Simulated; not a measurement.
# Cu8Sn8, PBE: a self-consistent calculation at fixed positions

Program: an electronic-structure code (development build), plane waves with its own PAW datasets. The cell is a crystal's, with a point defect. It was generated, and needn't be a real material.

## Input

Lengths are in Å, energies in eV and positions fractional. Keys for the starting density, mixing and convergence are left out.

```yaml
crystal:
  lattice:
    - [6.319427, 3.70135, -0.211114]
    - [-3.946591, 6.941351, -0.086235]
    - [-0.101961, -0.119301, 4.820291]
  atoms:
    - { symbol: Cu, position: [0.003064, 0.999988, 0.962745], spin: 1.0 }
    - { symbol: Cu, position: [0.009479, 0.486796, 0.974419], spin: 1.0 }
    - { symbol: Sn, position: [0.537429, 0.236663, 0.004952] }
    - { symbol: Cu, position: [0.523982, 0.753711, 0.99919], spin: 1.0 }
    - { symbol: Cu, position: [0.998699, 0.010737, 0.501356], spin: 1.0 }
    - { symbol: Cu, position: [0.978553, 0.499315, 0.516286], spin: 1.0 }
    - { symbol: Cu, position: [0.518735, 0.26306, 0.500078], spin: 1.0 }
    - { symbol: Cu, position: [0.486088, 0.704338, 0.466375], spin: 1.0 }
    - { symbol: Sn, position: [0.205051, 0.255532, 0.2873] }
    - { symbol: Sn, position: [0.187201, 0.762674, 0.200592] }
    - { symbol: Sn, position: [0.654551, 0.012429, 0.211501] }
    - { symbol: Sn, position: [0.680632, 0.468582, 0.255327] }
    - { symbol: Sn, position: [0.328897, 0.962306, 0.773055] }
    - { symbol: Cu, position: [0.334983, 0.504633, 0.735674], spin: 1.0 }
    - { symbol: Sn, position: [0.827995, 0.27714, 0.766128] }
    - { symbol: Sn, position: [0.831903, 0.756607, 0.750577] }
kpoints:
  mp_grid: { grid: [3, 3, 4], shift: [0.0, 0.0, 0.0] }
magnetization:
  spin_polarized: true
scf:
  occupations: { method: fermi_dirac, width: 0.0405 }
hamiltonian:
  pseudopotentials: { kind: paw }
  xc: pbe
basis:
  ecutwfc: 420
```

## Result

- Free energy: -101185.2233 eV per cell, -6324.0765 eV per atom (its zero depends on the PAW datasets)
- Energy extrapolated to zero smearing: -101185.2082 eV per cell
- Valence electrons: 264
- k-points at the start of the run: 19
- Spin: collinear, with every site's spin moment under 0.01 μB

Electrons near each atom are the smooth valence density's integral over a sphere (radii in Å: Cu 1.40, Sn 1.40). The spheres may overlap, only waves up to 11 Å⁻¹ are summed, and the values aren't ionic charges.

| Atom | Electrons |
|---|---|
| Cu 1 | 18.92 |
| Cu 2 | 18.93 |
| Sn 3 | 13.26 |
| Cu 4 | 18.96 |
| Cu 5 | 18.74 |
| Cu 6 | 18.90 |
| Cu 7 | 19.22 |
| Cu 8 | 18.78 |
| Sn 9 | 12.30 |
| Sn 10 | 12.37 |
| Sn 11 | 12.73 |
| Sn 12 | 12.65 |
| Sn 13 | 12.42 |
| Cu 14 | 18.39 |
| Sn 15 | 12.66 |
| Sn 16 | 12.37 |

Long-wave Fourier components of the smooth valence density, as its integral over the cell times exp(-iG·r), in electrons:

| h k l | d, Å | Re | Im |
|---|---|---|---|
| 0 1 0 | 7.983 | -11.8 | 2.19 |
| 1 0 0 | 7.313 | -1.05 | 0.83 |
| 1 1 0 | 5.425 | 15.2 | -5.01 |
| 1 -1 0 | 5.361 | -2.05 | 8.33 |
| 0 0 1 | 4.813 | -1.93 | 11.6 |
| 0 1 -1 | 4.161 | 15.6 | 19.1 |
| 1 0 -1 | 4.135 | 1.70 | -9.23 |
| 0 1 1 | 4.084 | 9.81 | 4.14 |
| 0 2 0 | 3.991 | 13.7 | 5.94 |
| 1 0 1 | 3.915 | 9.46 | 14.3 |
| 1 1 -1 | 3.709 | -2.48 | -7.31 |
| 2 0 0 | 3.657 | 69.5 | 1.90 |
| 1 -1 -1 | 3.635 | -6.41 | 5.40 |
| 1 -1 1 | 3.530 | -18.0 | 10.9 |

This state isn't known to be the ground state.
